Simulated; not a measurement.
# BiZnCs2Cl6, PBE0: a self-consistent calculation at fixed positions

Program: an electronic-structure code (development build), plane waves with its own PAW datasets. The cell is a known structure type with other elements put in, at an estimated volume. It was generated, and needn't be a real material.

## Input

Lengths are in Å, energies in eV and positions fractional. Keys for the starting density, mixing and convergence are left out.

```yaml
crystal:
  lattice:
    - [0.0, 5.365039, 5.365039]
    - [5.365039, 0.0, 5.365039]
    - [5.365039, 5.365039, 0.0]
  atoms:
    - { symbol: Bi, position: [0.0, 0.0, 0.0] }
    - { symbol: Zn, position: [0.5, 0.5, 0.5] }
    - { symbol: Cs, position: [0.75, 0.75, 0.75] }
    - { symbol: Cs, position: [0.25, 0.25, 0.25] }
    - { symbol: Cl, position: [0.7522, 0.7522, 0.2478] }
    - { symbol: Cl, position: [0.2478, 0.2478, 0.7522] }
    - { symbol: Cl, position: [0.2478, 0.7522, 0.7522] }
    - { symbol: Cl, position: [0.7522, 0.2478, 0.2478] }
    - { symbol: Cl, position: [0.7522, 0.2478, 0.7522] }
    - { symbol: Cl, position: [0.2478, 0.7522, 0.2478] }
kpoints:
  mp_grid: { grid: [2, 2, 2], shift: [0, 0, 0] }
magnetization:
  spin_polarized: false
scf:
  occupations: { method: fermi_dirac }
hamiltonian:
  pseudopotentials: { kind: paw }
  xc: pbe0
basis:
  ecutwfc: 420
```

## Result

The hybrid ran on the mesh above. Its free energy and density were then corrected to a 3×3×3 mesh, by adding the change that a PBE run showed between the two meshes.

- Free energy: -33561.2113 eV per cell, -3356.1211 eV per atom (its zero depends on the PAW datasets)
- Valence electrons: 87
- k-points at the start of the run: 3
- Spin: not polarised

Electrons near each atom are the smooth valence density's integral over a sphere (radii in Å: Bi 1.40, Zn 1.40, Cs 1.40, Cl 1.28). The spheres may overlap, only waves up to 11 Å⁻¹ are summed, and the values aren't ionic charges.

| Atom | Electrons |
|---|---|
| Bi 1 | 12.65 |
| Zn 2 | 10.80 |
| Cs 3 | 6.69 |
| Cs 4 | 6.69 |
| Cl 5 | 6.23 |
| Cl 6 | 6.23 |
| Cl 7 | 6.23 |
| Cl 8 | 6.23 |
| Cl 9 | 6.23 |
| Cl 10 | 6.23 |

Long-wave Fourier components of the smooth valence density, as its integral over the cell times exp(-iG·r), in electrons:

| h k l | d, Å | Re | Im |
|---|---|---|---|
| 0 0 1 | 6.195 | 2.13 | 0.00 |
| 0 1 0 | 6.195 | 2.13 | 0.00 |
| 1 0 0 | 6.195 | 2.13 | 0.00 |
| 1 1 1 | 6.195 | 2.13 | 0.00 |
| 0 1 1 | 5.365 | 21.4 | 0.00 |
| 1 0 1 | 5.365 | 21.4 | 0.00 |
| 1 1 0 | 5.365 | 21.4 | 0.00 |
| 0 1 -1 | 3.794 | 18.4 | 0.00 |
| 1 0 -1 | 3.794 | 18.4 | 0.00 |
| 1 1 2 | 3.794 | 18.4 | 0.00 |
| 1 2 1 | 3.794 | 18.4 | 0.00 |
| 1 -1 0 | 3.794 | 18.4 | 0.00 |
| 2 1 1 | 3.794 | 18.4 | 0.00 |
| 0 1 2 | 3.235 | -0.41 | 0.00 |

This state isn't known to be the ground state.
